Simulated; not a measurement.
# Ti2O5, r2SCAN: a self-consistent calculation at fixed positions

Program: an electronic-structure code (development build), plane waves with its own PAW datasets. The system is an isolated atom, molecule or cluster in a periodic box.

## Input

Lengths are in Å, energies in eV and positions fractional. Keys for the starting density, mixing and convergence are left out.

```yaml
crystal:
  lattice:
    - [15.674751, 0.0, 0.0]
    - [0.0, 14.673795, 0.0]
    - [0.0, 0.0, 15.588732]
  atoms:
    - { symbol: Ti, position: [0.483306913, 0.491719543, 0.47319395] }
    - { symbol: O, position: [0.557442796, 0.54426832, 0.550009236] }
    - { symbol: Ti, position: [0.632562035, 0.607497697, 0.630534518] }
    - { symbol: O, position: [0.498793948, 0.57240817, 0.369465482] }
    - { symbol: O, position: [0.367437965, 0.554155876, 0.507372314] }
    - { symbol: O, position: [0.564132044, 0.409516036, 0.419814491] }
    - { symbol: O, position: [0.43859912, 0.392502303, 0.546706036] }
kpoints:
  mp_grid: { grid: [1, 1, 1], shift: [0.0, 0.0, 0.0] }
magnetization:
  spin_polarized: false
scf:
  occupations: { method: fermi_dirac, width: 0.0473 }
  lower_state_search: "off"
hamiltonian:
  pseudopotentials: { kind: paw }
  xc: r2scan
basis:
  ecutwfc: 500
```

## Result

- Free energy: -7835.5485 eV per cell, -1119.3641 eV per atom (its zero depends on the PAW datasets)
- Energy extrapolated to zero smearing: -7835.4562 eV per cell
- Valence electrons: 54
- k-points at the start of the run: 1
- Spin: not polarised

Electrons near each atom are the smooth valence density's integral over a sphere (radii in Å: Ti 1.40, O 0.95). The spheres may overlap, only waves up to 11 Å⁻¹ are summed, and the values aren't ionic charges.

| Atom | Electrons |
|---|---|
| Ti 1 | 11.58 |
| O 2 | 5.64 |
| Ti 3 | 10.59 |
| O 4 | 5.33 |
| O 5 | 5.29 |
| O 6 | 5.36 |
| O 7 | 5.34 |

Long-wave Fourier components of the smooth valence density, as its integral over the cell times exp(-iG·r), in electrons:

| h k l | d, Å | Re | Im |
|---|---|---|---|
| 1 0 0 | 15.675 | -46.1 | 4.43 |
| 0 0 1 | 15.589 | -46.2 | 2.43 |
| 0 1 0 | 14.674 | -47.1 | 5.37 |
| 1 0 1 | 11.053 | 35.3 | -1.46 |
| 1 0 -1 | 11.053 | 44.3 | -1.84 |
| 1 1 0 | 10.712 | 36.4 | -5.97 |
| 1 -1 0 | 10.712 | 44.5 | -0.01 |
| 0 1 1 | 10.685 | 36.7 | -4.08 |
| 0 1 -1 | 10.685 | 44.6 | -1.72 |
| 1 1 1 | 8.829 | -26.8 | -3.43 |
| 1 1 -1 | 8.829 | -38.4 | 7.44 |
| 1 -1 1 | 8.829 | -36.6 | 3.37 |
| 1 -1 -1 | 8.829 | -39.0 | -4.11 |
| 2 0 0 | 7.837 | 27.7 | -6.25 |

This state isn't known to be the ground state.
